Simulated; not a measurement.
# BCOCl, PBE: a self-consistent calculation at fixed positions

Program: an electronic-structure code (development build), plane waves with its own PAW datasets. The system is an isolated atom, molecule or cluster in a periodic box.

## Input

Lengths are in Å, energies in eV and positions fractional. Keys for the starting density, mixing and convergence are left out.

```yaml
crystal:
  lattice:
    - [16.593922, 0.0, 0.0]
    - [0.0, 16.593922, 0.0]
    - [0.0, 0.0, 16.593922]
  atoms:
    - { symbol: B, position: [0.5, 0.5, 0.5] }
    - { symbol: C, position: [0.5, 0.5, 0.58989979] }
    - { symbol: O, position: [0.5, 0.5, 0.659202274] }
    - { symbol: Cl, position: [0.5, 0.5, 0.387402129] }
kpoints:
  mp_grid: { grid: [1, 1, 1], shift: [0.0, 0.0, 0.0] }
magnetization:
  spin_polarized: false
scf:
  occupations: { method: gaussian, width: 0.0575 }
  lower_state_search: "off"
hamiltonian:
  pseudopotentials: { kind: paw }
  xc: pbe
basis:
  ecutwfc: 420
```

## Result

- Free energy: -2049.9710 eV per cell, -512.4927 eV per atom (its zero depends on the PAW datasets)
- Energy extrapolated to zero smearing: -2049.9386 eV per cell
- Valence electrons: 20
- k-points at the start of the run: 1
- Spin: not polarised

Electrons near each atom are the smooth valence density's integral over a sphere (radii in Å: B 1.15, C 1.06, O 0.95, Cl 1.28). The spheres may overlap, only waves up to 11 Å⁻¹ are summed, and the values aren't ionic charges.

| Atom | Electrons |
|---|---|
| B 1 | 2.93 |
| C 2 | 5.02 |
| O 3 | 5.97 |
| Cl 4 | 6.17 |

Long-wave Fourier components of the smooth valence density, as its integral over the cell times exp(-iG·r), in electrons:

| h k l | d, Å | Re | Im |
|---|---|---|---|
| 0 0 1 | 16.594 | -14.6 | 2.69 |
| 0 1 0 | 16.594 | -19.6 | 0.00 |
| 1 0 0 | 16.594 | -19.6 | 0.00 |
| 0 1 1 | 11.734 | 14.3 | -2.70 |
| 0 1 -1 | 11.734 | 14.3 | 2.70 |
| 1 0 1 | 11.734 | 14.3 | -2.70 |
| 1 0 -1 | 11.734 | 14.3 | 2.70 |
| 1 1 0 | 11.734 | 19.2 | 0.00 |
| 1 -1 0 | 11.734 | 19.2 | 0.00 |
| 1 1 1 | 9.581 | -14.0 | 2.70 |
| 1 1 -1 | 9.581 | -14.0 | -2.70 |
| 1 -1 1 | 9.581 | -14.0 | 2.70 |
| 1 -1 -1 | 9.581 | -14.0 | -2.70 |
| 0 0 2 | 8.297 | 2.74 | -2.21 |

This state isn't known to be the ground state.
